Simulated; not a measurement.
# S2Be2Ba2, a composed functional: a self-consistent calculation at fixed positions

Program: an electronic-structure code (development build), plane waves with its own PAW datasets. The cell is a known structure type with other elements put in, at an estimated volume. It was generated, and needn't be a real material.

## Input

Lengths are in Å, energies in eV and positions fractional. Keys for the starting density, mixing and convergence are left out.

```yaml
crystal:
  lattice:
    - [4.425318, 0.0, 0.0]
    - [0.0, 4.425318, 0.0]
    - [0.0, 0.0, 7.211221]
  atoms:
    - { symbol: S, position: [0.25, 0.25, 0.21] }
    - { symbol: S, position: [0.75, 0.75, 0.79] }
    - { symbol: Be, position: [0.75, 0.25, 0.0] }
    - { symbol: Be, position: [0.25, 0.75, 0.0] }
    - { symbol: Ba, position: [0.25, 0.25, 0.65] }
    - { symbol: Ba, position: [0.75, 0.75, 0.35] }
kpoints:
  mp_grid: { grid: [4, 4, 3], shift: [0.0, 0.0, 0.0] }
magnetization:
  spin_polarized: false
scf:
  occupations: { method: fermi_dirac }
  lower_state_search: "off"
hamiltonian:
  pseudopotentials: { kind: paw }
  xc: { exchange: r2scan, correlation: pbe }
basis:
  ecutwfc: 500
```

## Result

- Free energy: -13927.0476 eV per cell, -2321.1746 eV per atom (its zero depends on the PAW datasets)
- Energy extrapolated to zero smearing: -13926.9852 eV per cell
- Valence electrons: 36
- k-points at the start of the run: 12
- Spin: not polarised

Electrons near each atom are the smooth valence density's integral over a sphere (radii in Å: S 1.32, Be 1.31, Ba 1.40). The spheres may overlap, only waves up to 11 Å⁻¹ are summed, and the values aren't ionic charges.

| Atom | Electrons |
|---|---|
| S 1 | 5.25 |
| S 2 | 5.25 |
| Be 3 | 1.31 |
| Be 4 | 1.31 |
| Ba 5 | 7.45 |
| Ba 6 | 7.45 |

Long-wave Fourier components of the smooth valence density, as its integral over the cell times exp(-iG·r), in electrons:

| h k l | d, Å | Re | Im |
|---|---|---|---|
| 0 0 1 | 7.211 | -3.69 | 0.00 |
| 0 1 1 | 3.772 | 0.77 | 0.00 |
| 0 1 -1 | 3.772 | -0.77 | 0.00 |
| 1 0 1 | 3.772 | 0.77 | 0.00 |
| 1 0 -1 | 3.772 | -0.77 | 0.00 |
| 0 0 2 | 3.606 | -7.57 | 0.00 |
| 1 1 0 | 3.129 | -11.8 | 0.00 |
| 1 -1 0 | 3.129 | 11.8 | 0.00 |
| 1 1 1 | 2.871 | 3.27 | 0.00 |
| 1 1 -1 | 2.871 | 3.27 | 0.00 |
| 1 -1 1 | 2.871 | -3.27 | 0.00 |
| 1 -1 -1 | 2.871 | -3.27 | 0.00 |
| 0 1 2 | 2.795 | -7.81 | 0.00 |
| 0 1 -2 | 2.795 | 7.81 | 0.00 |

This state isn't known to be the ground state.
